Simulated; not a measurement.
# Ti12Hg4, PBE: a self-consistent calculation at fixed positions

Program: an electronic-structure code (development build), plane waves with its own PAW datasets. The cell is a slab in vacuum. It was generated, and needn't be a real material.

## Input

Lengths are in Å, energies in eV and positions fractional. Keys for the starting density, mixing and convergence are left out.

```yaml
crystal:
  lattice:
    - [7.167799, 0.0, 0.0]
    - [3.577487, -6.12786, 0.0]
    - [0.0, 0.0, 17.804719]
  atoms:
    - { symbol: Ti, position: [0.397511, 0.849901, 0.06764] }
    - { symbol: Ti, position: [0.022694, 0.532093, 0.246558] }
    - { symbol: Ti, position: [0.729938, 0.425923, 0.146255] }
    - { symbol: Ti, position: [0.400181, 0.064209, 0.318442] }
    - { symbol: Ti, position: [0.201696, 0.666364, 0.137222] }
    - { symbol: Ti, position: [0.908859, 0.323626, 0.322183] }
    - { symbol: Ti, position: [0.866429, 0.099335, 0.059771] }
    - { symbol: Ti, position: [0.530335, 0.770889, 0.221267] }
    - { symbol: Ti, position: [0.455492, 0.225901, 0.153094] }
    - { symbol: Ti, position: [0.157462, 0.824299, 0.331062] }
    - { symbol: Ti, position: [0.112557, 0.378649, 0.057496] }
    - { symbol: Ti, position: [0.832787, 0.993708, 0.236192] }
    - { symbol: Hg, position: [0.76583, 0.78698, 0.091268] }
    - { symbol: Hg, position: [0.450478, 0.427671, 0.277685] }
    - { symbol: Hg, position: [0.47221, 0.443097, 0.025546] }
    - { symbol: Hg, position: [0.160557, 0.118319, 0.194101] }
kpoints:
  mp_grid: { grid: [3, 3, 1], shift: [0.0, 0.5, 0.0] }
magnetization:
  spin_polarized: false
scf:
  occupations: { method: fermi_dirac }
  lower_state_search: "off"
hamiltonian:
  pseudopotentials: { kind: paw }
  xc: pbe
basis:
  ecutwfc: 420
```

## Result

- Free energy: -85238.8712 eV per cell, -5327.4294 eV per atom (its zero depends on the PAW datasets)
- Energy extrapolated to zero smearing: -85238.4109 eV per cell
- Valence electrons: 224
- k-points at the start of the run: 5
- Spin: not polarised

Electrons near each atom are the smooth valence density's integral over a sphere (radii in Å: Ti 1.40, Hg 1.40). The spheres may overlap, only waves up to 11 Å⁻¹ are summed, and the values aren't ionic charges.

| Atom | Electrons |
|---|---|
| Ti 1 | 10.87 |
| Ti 2 | 10.94 |
| Ti 3 | 11.01 |
| Ti 4 | 10.74 |
| Ti 5 | 10.96 |
| Ti 6 | 10.73 |
| Ti 7 | 10.75 |
| Ti 8 | 11.04 |
| Ti 9 | 11.02 |
| Ti 10 | 10.68 |
| Ti 11 | 10.70 |
| Ti 12 | 10.79 |
| Hg 13 | 18.89 |
| Hg 14 | 18.82 |
| Hg 15 | 18.78 |
| Hg 16 | 18.96 |

Long-wave Fourier components of the smooth valence density, as its integral over the cell times exp(-iG·r), in electrons:

| h k l | d, Å | Re | Im |
|---|---|---|---|
| 0 0 1 | 17.805 | 81.3 | -160 |
| 0 0 2 | 8.902 | -44.1 | -64.5 |
| 1 0 0 | 6.190 | -13.5 | -13.2 |
| 1 1 0 | 6.184 | 9.59 | 0.80 |
| 0 1 0 | 6.128 | -10.2 | -10.8 |
| 0 0 3 | 5.935 | 11.8 | -6.99 |
| 1 0 1 | 5.847 | -24.6 | 10.1 |
| 1 0 -1 | 5.847 | 0.67 | 2.40 |
| 1 1 1 | 5.842 | -2.45 | 4.78 |
| 1 1 -1 | 5.842 | 5.58 | 8.71 |
| 0 1 1 | 5.794 | -19.0 | 2.13 |
| 0 1 -1 | 5.794 | -2.28 | 0.42 |
| 1 0 2 | 5.082 | 3.20 | 15.6 |
| 1 0 -2 | 5.082 | -16.8 | 9.04 |

This state isn't known to be the ground state.
